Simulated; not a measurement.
# S5Cd2Zn2, r2SCAN0: a self-consistent calculation at fixed positions

Program: an electronic-structure code (development build), plane waves with its own PAW datasets. The cell is a known structure type with other elements put in, at an estimated volume. It was generated, and needn't be a real material.

## Input

Lengths are in Å, energies in eV and positions fractional. Keys for the starting density, mixing and convergence are left out.

```yaml
crystal:
  lattice:
    - [3.84626, 0.0, 0.0]
    - [-1.92313, 3.330961, 0.0]
    - [-1.92313, 1.11032, 15.408347]
  atoms:
    - { symbol: S, position: [0.607, 0.393, 0.821] }
    - { symbol: S, position: [0.469, 0.531, 0.407] }
    - { symbol: S, position: [0.744, 0.256, 0.232] }
    - { symbol: S, position: [0.005, 0.995, 0.015] }
    - { symbol: S, position: [0.868, 0.132, 0.604] }
    - { symbol: Cd, position: [0.106, 0.894, 0.318] }
    - { symbol: Cd, position: [0.921, 0.079, 0.763] }
    - { symbol: Zn, position: [0.691, 0.309, 0.073] }
    - { symbol: Zn, position: [0.521, 0.479, 0.563] }
kpoints:
  mp_grid: { grid: [3, 3, 1], shift: [0, 0, 0] }
magnetization:
  spin_polarized: false
scf:
  occupations: { method: fermi_dirac }
hamiltonian:
  pseudopotentials: { kind: paw }
  xc: r2scan0
basis:
  ecutwfc: 500
```

## Result

The hybrid ran on the mesh above. Its free energy and density were then corrected to a 5×5×2 mesh, by adding the change that an r2SCAN run showed between the two meshes.

- Free energy: -27715.8261 eV per cell, -3079.5362 eV per atom (its zero depends on the PAW datasets)
- Valence electrons: 94
- k-points at the start of the run: 4
- Spin: not polarised

Electrons near each atom are the smooth valence density's integral over a sphere (radii in Å: S 1.32, Cd 1.40, Zn 1.40). The spheres may overlap, only waves up to 11 Å⁻¹ are summed, and the values aren't ionic charges.

| Atom | Electrons |
|---|---|
| S 1 | 5.39 |
| S 2 | 5.28 |
| S 3 | 5.27 |
| S 4 | 5.23 |
| S 5 | 5.51 |
| Cd 6 | 18.80 |
| Cd 7 | 19.00 |
| Zn 8 | 11.23 |
| Zn 9 | 11.45 |

Long-wave Fourier components of the smooth valence density, as its integral over the cell times exp(-iG·r), in electrons:

| h k l | d, Å | Re | Im |
|---|---|---|---|
| 0 0 1 | 15.408 | -7.31 | 0.27 |
| 0 0 2 | 7.704 | -15.7 | 1.98 |
| 0 0 3 | 5.136 | 11.3 | -10.5 |
| 0 0 4 | 3.852 | 10.1 | -41.2 |
| 0 1 0 | 3.322 | 11.5 | -14.0 |
| 1 0 0 | 3.322 | 11.5 | 14.0 |
| 1 -1 -1 | 3.322 | 11.4 | -14.0 |
| 0 1 1 | 3.297 | 16.5 | -9.35 |
| 1 0 -1 | 3.297 | 16.5 | 9.35 |
| 1 -1 0 | 3.297 | 16.4 | -9.31 |
| 0 1 -1 | 3.201 | -7.55 | -10.9 |
| 1 0 1 | 3.201 | -7.55 | 10.9 |
| 1 -1 -2 | 3.201 | -7.46 | -10.9 |
| 0 1 2 | 3.134 | -37.7 | 10.9 |

This state isn't known to be the ground state.
